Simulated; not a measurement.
# Hf3, r2SCAN: a self-consistent calculation at fixed positions

Program: an electronic-structure code (development build), plane waves with its own PAW datasets. The cell is a known structure type with other elements put in, at an estimated volume. It was generated, and needn't be a real material.

## Input

Lengths are in Å, energies in eV and positions fractional. Keys for the starting density, mixing and convergence are left out.

```yaml
crystal:
  lattice:
    - [1.8666, 3.23304, 0.0]
    - [-1.8666, 3.23304, 0.0]
    - [0.0, -2.15536, 9.135324]
  atoms:
    - { symbol: Hf, position: [0.0, 0.0, 0.0] }
    - { symbol: Hf, position: [0.222, 0.222, 0.666] }
    - { symbol: Hf, position: [0.778, 0.778, 0.334] }
kpoints:
  mp_grid: { grid: [6, 6, 2], shift: [0.5, 0.5, 0.0] }
magnetization:
  spin_polarized: false
scf:
  occupations: { method: gaussian, width: 0.0174 }
  lower_state_search: "off"
hamiltonian:
  pseudopotentials: { kind: paw }
  xc: r2scan
basis:
  ecutwfc: 500
```

## Result

- Free energy: -47194.6164 eV per cell, -15731.5388 eV per atom (its zero depends on the PAW datasets)
- Energy extrapolated to zero smearing: -47194.6159 eV per cell
- Valence electrons: 78
- k-points at the start of the run: 24
- Spin: not polarised

Electrons near each atom are the smooth valence density's integral over a sphere (radii in Å: Hf 1.40). The spheres may overlap, only waves up to 11 Å⁻¹ are summed, and the values aren't ionic charges.

| Atom | Electrons |
|---|---|
| Hf 1 | 23.44 |
| Hf 2 | 23.43 |
| Hf 3 | 23.43 |

Long-wave Fourier components of the smooth valence density, as its integral over the cell times exp(-iG·r), in electrons:

| h k l | d, Å | Re | Im |
|---|---|---|---|
| 0 0 1 | 9.135 | -0.17 | 0.00 |
| 0 0 2 | 4.568 | 0.31 | 0.00 |
| 0 1 0 | 3.211 | 24.2 | 0.00 |
| 1 0 0 | 3.211 | 24.2 | 0.00 |
| 1 1 -1 | 3.211 | 24.2 | 0.00 |
| 0 1 -1 | 3.147 | -15.6 | 0.00 |
| 1 1 0 | 3.147 | -15.6 | 0.00 |
| 1 0 -1 | 3.147 | -15.6 | 0.00 |
| 0 0 3 | 3.045 | 52.0 | 0.00 |
| 0 1 1 | 2.924 | 42.6 | 0.00 |
| 1 1 -2 | 2.924 | 42.6 | 0.00 |
| 1 0 1 | 2.924 | 42.6 | 0.00 |
| 0 1 -2 | 2.785 | 41.5 | 0.00 |
| 1 1 1 | 2.785 | 41.4 | 0.00 |

This state isn't known to be the ground state.
